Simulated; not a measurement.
# As2Cd2NaFeInCo2, PBE: a self-consistent calculation at fixed positions

Program: an electronic-structure code (development build), plane waves with its own PAW datasets. The cell is a stack of two films. It was generated, and needn't be a real material.

## Input

Lengths are in Å, energies in eV and positions fractional. Keys for the starting density, mixing and convergence are left out.

```yaml
crystal:
  lattice:
    - [4.198233, -0.001075, 0.005816]
    - [2.100047, -3.638852, 0.009719]
    - [0.015795, -0.021359, 11.385583]
  atoms:
    - { symbol: As, position: [0.452778, 0.471833, 0.080458] }
    - { symbol: As, position: [0.784126, 0.787805, 0.41188] }
    - { symbol: Cd, position: [0.521838, 0.402296, 0.344844] }
    - { symbol: Cd, position: [0.817478, 0.77408, 0.158286] }
    - { symbol: Na, position: [0.210332, 0.110773, 0.590317] }
    - { symbol: Fe, position: [0.911285, 0.975082, 0.92689] }
    - { symbol: In, position: [0.221941, 0.281053, 0.803054] }
    - { symbol: Co, position: [0.888337, 0.98057, 0.737867] }
    - { symbol: Co, position: [0.544586, 0.650591, 0.842455] }
kpoints:
  mp_grid: { grid: [5, 5, 2], shift: [0.0, 0.0, 0.5] }
magnetization:
  spin_polarized: false
scf:
  occupations: { method: fermi_dirac, width: 0.072 }
  lower_state_search: "off"
hamiltonian:
  pseudopotentials: { kind: paw }
  xc: pbe
basis:
  ecutwfc: 420
```

## Result

- Free energy: -48033.4538 eV per cell, -5337.0504 eV per atom (its zero depends on the PAW datasets)
- Energy extrapolated to zero smearing: -48033.3288 eV per cell
- Valence electrons: 142
- k-points at the start of the run: 25
- Spin: not polarised

Electrons near each atom are the smooth valence density's integral over a sphere (radii in Å: As 1.40, Cd 1.40, Na 1.40, Fe 1.40, In 1.40, Co 1.39). The spheres may overlap, only waves up to 11 Å⁻¹ are summed, and the values aren't ionic charges.

| Atom | Electrons |
|---|---|
| As 1 | 14.11 |
| As 2 | 14.22 |
| Cd 3 | 18.93 |
| Cd 4 | 18.89 |
| Na 5 | 8.47 |
| Fe 6 | 15.76 |
| In 7 | 12.02 |
| Co 8 | 16.89 |
| Co 9 | 16.84 |

Long-wave Fourier components of the smooth valence density, as its integral over the cell times exp(-iG·r), in electrons:

| h k l | d, Å | Re | Im |
|---|---|---|---|
| 0 0 1 | 11.386 | 18.5 | 6.87 |
| 0 0 2 | 5.693 | -18.7 | 23.8 |
| 0 0 3 | 3.795 | -13.3 | -25.2 |
| 0 1 0 | 3.638 | 3.37 | 16.8 |
| 1 1 0 | 3.637 | 12.2 | 24.1 |
| 1 0 0 | 3.636 | -5.84 | 27.3 |
| 0 1 1 | 3.469 | 5.31 | 36.0 |
| 1 1 1 | 3.469 | 30.5 | 13.2 |
| 1 0 1 | 3.464 | 14.6 | 21.7 |
| 1 0 -1 | 3.463 | -13.0 | -12.8 |
| 0 1 -1 | 3.462 | -11.7 | -14.9 |
| 1 1 -1 | 3.460 | -4.81 | -1.76 |
| 1 1 2 | 3.071 | 2.30 | 9.95 |
| 0 1 2 | 3.071 | -0.97 | -6.18 |

This state isn't known to be the ground state.
